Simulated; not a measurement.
# CuS6TeBa2, a composed functional: a self-consistent calculation at fixed positions

Program: an electronic-structure code (development build), plane waves with its own PAW datasets. The cell is a known structure type with other elements put in, then strained and with its atoms displaced. It was generated, and needn't be a real material.

## Input

Lengths are in Å, energies in eV and positions fractional. Keys for the starting density, mixing and convergence are left out.

```yaml
crystal:
  lattice:
    - [-0.062987, 6.374337, -0.008516]
    - [6.202437, -0.062987, -0.001391]
    - [3.070801, 3.162258, -4.994267]
  atoms:
    - { symbol: Cu, position: [0.015631, 0.038965, 0.9706] }
    - { symbol: S, position: [0.267322, 0.26071, 0.976974] }
    - { symbol: S, position: [0.244884, 0.770946, 0.015681] }
    - { symbol: S, position: [0.733783, 0.740074, 0.002607] }
    - { symbol: S, position: [0.731201, 0.250421, 0.986757] }
    - { symbol: Te, position: [0.509816, 0.529522, 0.996427] }
    - { symbol: S, position: [0.28243, 0.272295, 0.430993] }
    - { symbol: S, position: [0.731774, 0.723278, 0.551286] }
    - { symbol: Ba, position: [0.762158, 0.272809, 0.485403] }
    - { symbol: Ba, position: [0.262802, 0.741162, 0.490055] }
kpoints:
  mp_grid: { grid: [4, 4, 4], shift: [0.0, 0.5, 0.5] }
magnetization:
  spin_polarized: false
scf:
  occupations: { method: fermi_dirac }
  lower_state_search: "off"
hamiltonian:
  pseudopotentials: { kind: paw }
  xc: { exchange: { rpw86: 0.66, pbe: 0.34 }, correlation: pbesol }
basis:
  ecutwfc: 420
```

## Result

- Free energy: -31152.3744 eV per cell, -3115.2374 eV per atom (its zero depends on the PAW datasets)
- Energy extrapolated to zero smearing: -31152.3065 eV per cell
- Valence electrons: 91
- k-points at the start of the run: 32
- Spin: not polarised

Electrons near each atom are the smooth valence density's integral over a sphere (radii in Å: Cu 1.40, S 1.32, Te 1.40, Ba 1.40). The spheres may overlap, only waves up to 11 Å⁻¹ are summed, and the values aren't ionic charges.

| Atom | Electrons |
|---|---|
| Cu 1 | 18.89 |
| S 2 | 5.62 |
| S 3 | 5.61 |
| S 4 | 6.05 |
| S 5 | 5.63 |
| Te 6 | 15.44 |
| S 7 | 5.68 |
| S 8 | 5.63 |
| Ba 9 | 7.37 |
| Ba 10 | 7.39 |

Long-wave Fourier components of the smooth valence density, as its integral over the cell times exp(-iG·r), in electrons:

| h k l | d, Å | Re | Im |
|---|---|---|---|
| 1 0 1 | 5.378 | 0.82 | 1.87 |
| 1 0 0 | 5.365 | 1.22 | -0.84 |
| 0 1 1 | 5.268 | 5.04 | 0.81 |
| 0 1 0 | 5.266 | 1.17 | -1.81 |
| 0 0 1 | 4.989 | 26.0 | 2.43 |
| 1 -1 0 | 4.490 | 25.2 | 2.63 |
| 1 1 1 | 4.401 | 24.7 | -5.06 |
| 1 -1 1 | 3.340 | 26.5 | 6.33 |
| 1 -1 -1 | 3.335 | 27.3 | -1.15 |
| 1 1 2 | 3.304 | 27.0 | -2.66 |
| 1 1 0 | 3.297 | 25.8 | -8.27 |
| 2 0 1 | 3.187 | 26.3 | -3.20 |
| 0 2 1 | 3.101 | 24.5 | -6.95 |
| 1 0 2 | 2.952 | 6.69 | 4.23 |

This state isn't known to be the ground state.
